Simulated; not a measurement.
# As2Mn2Rb2, LDA: a self-consistent calculation at fixed positions

Program: an electronic-structure code (development build), plane waves with its own PAW datasets. The cell is strained, with displaced atoms. It was generated, and needn't be a real material.

## Input

Lengths are in Å, energies in eV and positions fractional. Keys for the starting density, mixing and convergence are left out.

```yaml
crystal:
  lattice:
    - [4.332275, 0.015389, 0.028648]
    - [0.015389, 4.414571, 0.027116]
    - [0.052505, 0.049696, 8.282633]
  atoms:
    - { symbol: As, position: [0.011102, 0.529868, 0.221804] }
    - { symbol: As, position: [0.520443, 0.968512, 0.808636] }
    - { symbol: Mn, position: [0.010249, 0.982344, 0.989047] }
    - { symbol: Mn, position: [0.475272, 0.475173, 0.021731] }
    - { symbol: Rb, position: [0.065147, 0.488535, 0.642439] }
    - { symbol: Rb, position: [0.478759, 0.033095, 0.335093] }
kpoints:
  mp_grid: { grid: [4, 4, 2], shift: [0.5, 0.5, 0.0] }
magnetization:
  spin_polarized: false
scf:
  occupations: { method: fermi_dirac }
  lower_state_search: "off"
hamiltonian:
  pseudopotentials: { kind: paw }
  xc: lda
basis:
  ecutwfc: 420
```

## Result

- Free energy: -23568.4058 eV per cell, -3928.0676 eV per atom (its zero depends on the PAW datasets)
- Energy extrapolated to zero smearing: -23568.2212 eV per cell
- Valence electrons: 78
- k-points at the start of the run: 16
- Spin: not polarised

Electrons near each atom are the smooth valence density's integral over a sphere (radii in Å: As 1.40, Mn 1.40, Rb 1.40). The spheres may overlap, only waves up to 11 Å⁻¹ are summed, and the values aren't ionic charges.

| Atom | Electrons |
|---|---|
| As 1 | 13.96 |
| As 2 | 13.97 |
| Mn 3 | 14.07 |
| Mn 4 | 14.05 |
| Rb 5 | 7.49 |
| Rb 6 | 7.52 |

Long-wave Fourier components of the smooth valence density, as its integral over the cell times exp(-iG·r), in electrons:

| h k l | d, Å | Re | Im |
|---|---|---|---|
| 0 0 1 | 8.282 | 27.0 | -2.34 |
| 0 1 0 | 4.414 | -0.08 | 2.49 |
| 1 0 0 | 4.332 | -0.23 | -5.18 |
| 0 0 2 | 4.141 | -0.57 | 1.75 |
| 0 1 1 | 3.915 | 1.92 | 17.1 |
| 0 1 -1 | 3.876 | 3.92 | -14.0 |
| 1 0 1 | 3.859 | -3.59 | -11.7 |
| 1 0 -1 | 3.818 | -0.94 | 10.7 |
| 1 1 0 | 3.103 | -8.09 | 7.42 |
| 1 -1 0 | 3.081 | -6.90 | 0.81 |
| 0 1 2 | 3.038 | 0.45 | 18.8 |
| 1 0 2 | 3.013 | -3.08 | -15.2 |
| 0 1 -2 | 3.002 | 2.05 | -24.9 |
| 1 0 -2 | 2.974 | 2.09 | 11.2 |

This state isn't known to be the ground state.
